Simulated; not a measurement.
# B2Y2Tl2, PBEsol with spin-orbit coupling: a self-consistent calculation at fixed positions

Program: an electronic-structure code (development build), plane waves with its own PAW datasets. The cell is a known structure type with other elements put in, at an estimated volume. It was generated, and needn't be a real material.

## Input

Lengths are in Å, energies in eV and positions fractional. Keys for the starting density, mixing and convergence are left out.

```yaml
crystal:
  lattice:
    - [4.37438, 0.0, 0.0]
    - [-2.18719, 3.788327, 0.0]
    - [0.0, 0.0, 7.698011]
  atoms:
    - { symbol: B, position: [0.3333, 0.6667, 0.775] }
    - { symbol: B, position: [0.6666, 0.3333, 0.275] }
    - { symbol: "Y", position: [0.0, 0.0, 0.0] }
    - { symbol: "Y", position: [0.0, 0.0, 0.5] }
    - { symbol: Tl, position: [0.3333, 0.6667, 0.234] }
    - { symbol: Tl, position: [0.6666, 0.3333, 0.734] }
kpoints:
  mp_grid: { grid: [5, 5, 3], shift: [0.0, 0.0, 0.0] }
magnetization:
  noncollinear: true
  spin_orbit: true
scf:
  occupations: { method: gaussian, width: 0.1585 }
hamiltonian:
  pseudopotentials: { kind: paw_fr }
  xc: pbesol
basis:
  ecutwfc: 420
```

## Result

- Free energy: -30556.7162 eV per cell, -5092.7860 eV per atom (its zero depends on the PAW datasets)
- Energy extrapolated to zero smearing: -30556.6915 eV per cell
- Valence electrons: 54
- k-points at the start of the run: 24
- Spin: spinor wavefunctions, with every site's spin moment under 0.01 μB

Electrons near each atom are the smooth valence density's integral over a sphere (radii in Å: B 1.15, Y 1.40, Tl 1.40). The spheres may overlap, only waves up to 11 Å⁻¹ are summed, and the values aren't ionic charges.

| Atom | Electrons |
|---|---|
| B 1 | 2.30 |
| B 2 | 2.30 |
| Y 3 | 8.80 |
| Y 4 | 8.80 |
| Tl 5 | 11.52 |
| Tl 6 | 11.52 |

Long-wave Fourier components of the smooth valence density, as its integral over the cell times exp(-iG·r), in electrons:

| h k l | d, Å | Re | Im |
|---|---|---|---|
| 0 0 2 | 3.849 | -6.99 | -2.32 |
| 0 1 0 | 3.788 | 2.67 | 0.00 |
| 1 0 0 | 3.788 | 2.67 | 0.00 |
| 1 -1 0 | 3.788 | 2.67 | 0.00 |
| 0 1 1 | 3.399 | 10.7 | 1.83 |
| 0 1 -1 | 3.399 | -10.7 | 1.83 |
| 1 0 1 | 3.399 | -10.7 | -1.84 |
| 1 0 -1 | 3.399 | 10.7 | -1.83 |
| 1 -1 1 | 3.399 | 10.7 | 1.84 |
| 1 -1 -1 | 3.399 | -10.7 | 1.83 |
| 0 1 2 | 2.700 | 16.0 | 0.89 |
| 0 1 -2 | 2.700 | 16.0 | -0.89 |
| 1 0 2 | 2.700 | 16.0 | 0.89 |
| 1 0 -2 | 2.700 | 16.0 | -0.89 |

This state isn't known to be the ground state.
